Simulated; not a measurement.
# LiCoO2, B3LYP: a self-consistent calculation at fixed positions

Program: an electronic-structure code (development build), plane waves with its own PAW datasets. The cell is strained, with displaced atoms. It was generated, and needn't be a real material.

## Input

Lengths are in Å, energies in eV and positions fractional. Keys for the starting density, mixing and convergence are left out.

```yaml
crystal:
  lattice:
    - [1.437985, 2.377002, -0.087196]
    - [-1.39385, 2.35152, -0.031783]
    - [-0.106896, -1.690449, 4.599475]
  atoms:
    - { symbol: Li, position: [0.553403, 0.421387, 0.435844] }
    - { symbol: Co, position: [0.073391, 0.953633, 0.993301], spin: 3.0 }
    - { symbol: O, position: [0.196445, 0.30318, 0.756071] }
    - { symbol: O, position: [0.746033, 0.700448, 0.17775] }
kpoints:
  mp_grid: { grid: [5, 5, 2], shift: [0, 0, 0] }
magnetization:
  spin_polarized: true
scf:
  occupations: { method: fermi_dirac, width: 0.0135 }
hamiltonian:
  pseudopotentials: { kind: paw }
  xc: b3lyp
basis:
  ecutwfc: 420
```

## Result

The hybrid ran on the mesh above. Its free energy and density were then corrected to a 7×7×4 mesh, by adding the change that a BLYP run showed between the two meshes.

- Free energy: -6476.6303 eV per cell, -1619.1576 eV per atom (its zero depends on the PAW datasets)
- Valence electrons: 32
- k-points at the start of the run: 26
- Spin: collinear, with every site's spin moment under 0.01 μB

Electrons near each atom are the smooth valence density's integral over a sphere (radii in Å: Li 1.40, Co 1.39, O 0.95). The spheres may overlap, only waves up to 11 Å⁻¹ are summed, and the values aren't ionic charges.

| Atom | Electrons |
|---|---|
| Li 1 | 3.90 |
| Co 2 | 18.79 |
| O 3 | 5.82 |
| O 4 | 5.98 |

Long-wave Fourier components of the smooth valence density, as its integral over the cell times exp(-iG·r), in electrons:

| h k l | d, Å | Re | Im |
|---|---|---|---|
| 0 0 1 | 4.553 | 14.9 | 0.28 |
| 1 0 0 | 2.383 | 9.42 | -4.04 |
| 0 1 0 | 2.376 | 6.62 | 2.37 |
| 1 0 -1 | 2.347 | 3.85 | -6.18 |
| 1 1 -1 | 2.347 | 8.41 | -1.88 |
| 0 0 2 | 2.276 | 5.85 | -0.52 |
| 0 1 -1 | 2.267 | 4.88 | 4.36 |
| 1 1 0 | 2.199 | 5.02 | -2.68 |
| 1 1 -2 | 1.989 | 16.0 | -4.70 |
| 0 1 1 | 1.976 | 14.9 | 5.25 |
| 1 0 1 | 1.935 | 15.4 | -1.53 |
| 1 0 -2 | 1.879 | 3.90 | -2.66 |
| 0 1 -2 | 1.800 | 6.42 | 2.58 |
| 1 1 1 | 1.744 | 5.37 | -2.53 |

This state isn't known to be the ground state. A hybrid can settle in a wrong state on a partly filled d or f shell, so these values are doubtful.
